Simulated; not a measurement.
# OsB, PBE: a self-consistent calculation at fixed positions

Program: an electronic-structure code (development build), plane waves with its own PAW datasets. The system is an isolated atom, molecule or cluster in a periodic box.

## Input

Lengths are in Å, energies in eV and positions fractional. Keys for the starting density, mixing and convergence are left out.

```yaml
crystal:
  lattice:
    - [7.888132, 0.0, 0.0]
    - [0.0, 10.406751, 0.0]
    - [0.0, 0.0, 11.275818]
  atoms:
    - { symbol: Os, position: [0.041525, 0.874477, 0.067146] }
    - { symbol: B, position: [0.151012, 0.730981, 0.282702] }
kpoints:
  mp_grid: { grid: [1, 1, 1], shift: [0.0, 0.0, 0.0] }
magnetization:
  spin_polarized: false
scf:
  occupations: { method: fermi_dirac }
  lower_state_search: "off"
hamiltonian:
  pseudopotentials: { kind: paw }
  xc: pbe
basis:
  ecutwfc: 420
```

## Result

- Free energy: -11526.0876 eV per cell, -5763.0438 eV per atom (its zero depends on the PAW datasets)
- Energy extrapolated to zero smearing: -11525.7872 eV per cell
- Valence electrons: 19
- k-points at the start of the run: 1
- Spin: not polarised

Electrons near each atom are the smooth valence density's integral over a sphere (radii in Å: Os 1.40, B 1.15). The spheres may overlap, only waves up to 11 Å⁻¹ are summed, and the values aren't ionic charges.

| Atom | Electrons |
|---|---|
| Os 1 | 14.11 |
| B 2 | 1.83 |

Long-wave Fourier components of the smooth valence density, as its integral over the cell times exp(-iG·r), in electrons:

| h k l | d, Å | Re | Im |
|---|---|---|---|
| 0 0 1 | 11.276 | 13.4 | -8.96 |
| 0 1 0 | 10.407 | 10.4 | 13.5 |
| 1 0 0 | 7.888 | 15.5 | -5.84 |
| 0 1 1 | 7.647 | 16.0 | 4.96 |
| 0 1 -1 | 7.647 | 2.72 | 12.8 |
| 1 0 1 | 6.463 | 8.65 | -9.79 |
| 1 0 -1 | 6.463 | 15.3 | 4.00 |
| 1 1 0 | 6.286 | 13.7 | 8.55 |
| 1 -1 0 | 6.286 | 4.80 | -13.1 |
| 0 0 2 | 5.638 | 6.86 | -9.20 |
| 1 1 1 | 5.491 | 14.3 | -0.52 |
| 1 1 -1 | 5.491 | 5.88 | 12.0 |
| 1 -1 1 | 5.491 | 0.59 | -11.2 |
| 1 -1 -1 | 5.491 | 12.1 | -9.44 |

This state isn't known to be the ground state.
